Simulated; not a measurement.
# Ba2CuBrO2, a composed functional: a self-consistent calculation at fixed positions

Program: an electronic-structure code (development build), plane waves with its own PAW datasets. The cell is strained, with displaced atoms. It was generated, and needn't be a real material.

## Input

Lengths are in Å, energies in eV and positions fractional. Keys for the starting density, mixing and convergence are left out.

```yaml
crystal:
  lattice:
    - [4.284145, -0.020209, -0.003116]
    - [-2.159574, 3.652435, -0.002151]
    - [-2.155044, 1.214403, 9.701964]
  atoms:
    - { symbol: Ba, position: [0.73941, 0.275937, 0.251561], spin: 0.0 }
    - { symbol: Ba, position: [0.245953, 0.72783, 0.773216], spin: 0.0 }
    - { symbol: Cu, position: [0.529528, 0.533695, 0.51365], spin: 1.0 }
    - { symbol: Br, position: [0.058303, 0.043902, 0.995536], spin: 0.0 }
    - { symbol: O, position: [0.466202, 0.541212, 0.311869], spin: 0.0 }
    - { symbol: O, position: [0.545071, 0.446293, 0.705726], spin: 0.0 }
kpoints:
  mp_grid: { grid: [3, 3, 1], shift: [0, 0, 0] }
magnetization:
  spin_polarized: true
scf:
  occupations: { method: methfessel_paxton, width: 0.0146 }
hamiltonian:
  pseudopotentials: { kind: paw }
  xc: { exchange: pbesol, correlation: pbesol, exx: { coeff: 0.051 } }
basis:
  ecutwfc: 420
```

## Result

The hybrid ran on the mesh above. Its free energy and density were then corrected to a 5×5×2 mesh, by adding the change that a PBEsol run showed between the two meshes.

- Free energy: -22196.0945 eV per cell, -3699.3491 eV per atom (its zero depends on the PAW datasets)
- Valence electrons: 58
- k-points at the start of the run: 5
- Spin: collinear, with every site's spin moment under 0.01 μB

Electrons near each atom are the smooth valence density's integral over a sphere (radii in Å: Ba 1.40, Cu 1.40, Br 1.40, O 0.95). The spheres may overlap, only waves up to 11 Å⁻¹ are summed, and the values aren't ionic charges.

| Atom | Electrons |
|---|---|
| Ba 1 | 7.49 |
| Ba 2 | 7.45 |
| Cu 3 | 18.71 |
| Br 4 | 6.13 |
| O 5 | 5.64 |
| O 6 | 5.63 |

Long-wave Fourier components of the smooth valence density, as its integral over the cell times exp(-iG·r), in electrons:

| h k l | d, Å | Re | Im |
|---|---|---|---|
| 0 0 1 | 9.702 | -14.5 | 1.89 |
| 0 0 2 | 4.851 | 0.64 | 0.31 |
| 1 -1 -1 | 3.679 | -18.7 | -1.94 |
| 1 0 0 | 3.647 | -21.8 | 1.83 |
| 0 1 0 | 3.615 | -22.6 | 1.86 |
| 1 -1 0 | 3.593 | 19.0 | -1.08 |
| 1 0 -1 | 3.567 | 15.4 | -4.04 |
| 0 1 1 | 3.531 | 15.4 | -4.76 |
| 1 -1 -2 | 3.304 | 22.8 | 4.04 |
| 1 0 1 | 3.279 | 26.6 | -5.50 |
| 0 1 -1 | 3.260 | 26.3 | -2.35 |
| 0 0 3 | 3.234 | -4.88 | 3.16 |
| 1 -1 1 | 3.127 | -11.4 | 0.46 |
| 1 0 -2 | 3.112 | -7.11 | -0.82 |

This state isn't known to be the ground state.
